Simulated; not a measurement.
# Ti2Mn4O8, PBE +U: a self-consistent calculation at fixed positions

Program: an electronic-structure code (development build), plane waves with its own PAW datasets. The cell is a known structure type with other elements put in, at an estimated volume. It was generated, and needn't be a real material.

## Input

Lengths are in Å, energies in eV and positions fractional. Keys for the starting density, mixing and convergence are left out.

```yaml
crystal:
  lattice:
    - [0.0, 4.22150235, 4.22150235]
    - [4.22150235, 0.0, 4.22150235]
    - [4.22150235, 4.22150235, 0.0]
  atoms:
    - { symbol: Ti, position: [0.125, 0.125, 0.125], spin: 1.0 }
    - { symbol: Ti, position: [0.875, 0.875, 0.875], spin: 1.0 }
    - { symbol: Mn, position: [0.5, 0.5, 0.5], spin: 4.5 }
    - { symbol: Mn, position: [0.0, 0.5, 0.5], spin: 4.5 }
    - { symbol: Mn, position: [0.5, 0.5, 0.0], spin: 4.5 }
    - { symbol: Mn, position: [0.5, 0.0, 0.5], spin: 4.5 }
    - { symbol: O, position: [0.2613, 0.2613, 0.2613] }
    - { symbol: O, position: [0.2839, 0.7387, 0.7387] }
    - { symbol: O, position: [0.2613, 0.2613, 0.7161] }
    - { symbol: O, position: [0.7387, 0.2839, 0.7387] }
    - { symbol: O, position: [0.7161, 0.2613, 0.2613] }
    - { symbol: O, position: [0.7387, 0.7387, 0.7387] }
    - { symbol: O, position: [0.2613, 0.7161, 0.2613] }
    - { symbol: O, position: [0.7387, 0.7387, 0.2839] }
kpoints:
  mp_grid: { grid: [4, 4, 4], shift: [0.0, 0.0, 0.0] }
magnetization:
  spin_polarized: true
scf:
  occupations: { method: fermi_dirac, width: 0.0112 }
hamiltonian:
  pseudopotentials: { kind: paw }
  xc: pbe
  hubbard:
    projectors: all-electron-ortho-atomic
    sites:
      - { species: Mn, l: d, u_eff: 2.9 }
      - { species: Ti, l: d, u_eff: 6.07 }
basis:
  ecutwfc: 420
```

## Result

- Free energy: -25127.9187 eV per cell, -1794.8513 eV per atom (its zero depends on the PAW datasets)
- Energy extrapolated to zero smearing: -25127.9174 eV per cell
- Valence electrons: 132
- k-points at the start of the run: 36 (the crystal's symmetry wasn't imposed)
- Spin: collinear
- Total spin moment of the cell: about 20.0 μB

Electrons near each atom are the smooth valence density's integral over a sphere (radii in Å: Ti 1.40, Mn 1.40, O 0.95). The spheres may overlap, only waves up to 11 Å⁻¹ are summed, and the values aren't ionic charges. The spin moments are the program's own, from other spheres that don't overlap.

| Atom | Electrons | Spin moment, μB |
|---|---|---|
| Ti 1 | 11.22 | 0.85 |
| Ti 2 | 11.22 | 0.85 |
| Mn 3 | 14.96 | 3.76 |
| Mn 4 | 14.97 | 3.76 |
| Mn 5 | 14.97 | 3.76 |
| Mn 6 | 14.96 | 3.76 |
| O 7 | 5.80 | 0.00 |
| O 8 | 5.80 | 0.00 |
| O 9 | 5.80 | 0.00 |
| O 10 | 5.80 | 0.00 |
| O 11 | 5.80 | 0.00 |
| O 12 | 5.80 | 0.00 |
| O 13 | 5.80 | 0.00 |
| O 14 | 5.80 | 0.00 |

Long-wave Fourier components of the smooth valence density, as its integral over the cell times exp(-iG·r), in electrons:

| h k l | d, Å | Re | Im |
|---|---|---|---|
| 0 0 1 | 4.875 | -16.6 | 0.00 |
| 0 1 0 | 4.875 | -16.6 | 0.00 |
| 1 0 0 | 4.875 | -16.6 | 0.00 |
| 1 1 1 | 4.875 | 16.6 | 0.00 |
| 0 1 -1 | 2.985 | 15.1 | 0.00 |
| 1 0 -1 | 2.985 | 15.1 | 0.00 |
| 1 1 2 | 2.985 | -14.9 | 0.00 |
| 1 2 1 | 2.985 | -15.1 | 0.00 |
| 1 -1 0 | 2.985 | 14.9 | 0.00 |
| 2 1 1 | 2.985 | -15.1 | 0.00 |
| 1 1 -1 | 2.546 | 26.5 | 0.00 |
| 1 2 0 | 2.546 | -26.5 | 0.00 |
| 1 2 2 | 2.546 | -26.3 | 0.00 |
| 2 1 0 | 2.546 | -26.5 | 0.00 |

This state isn't known to be the ground state.
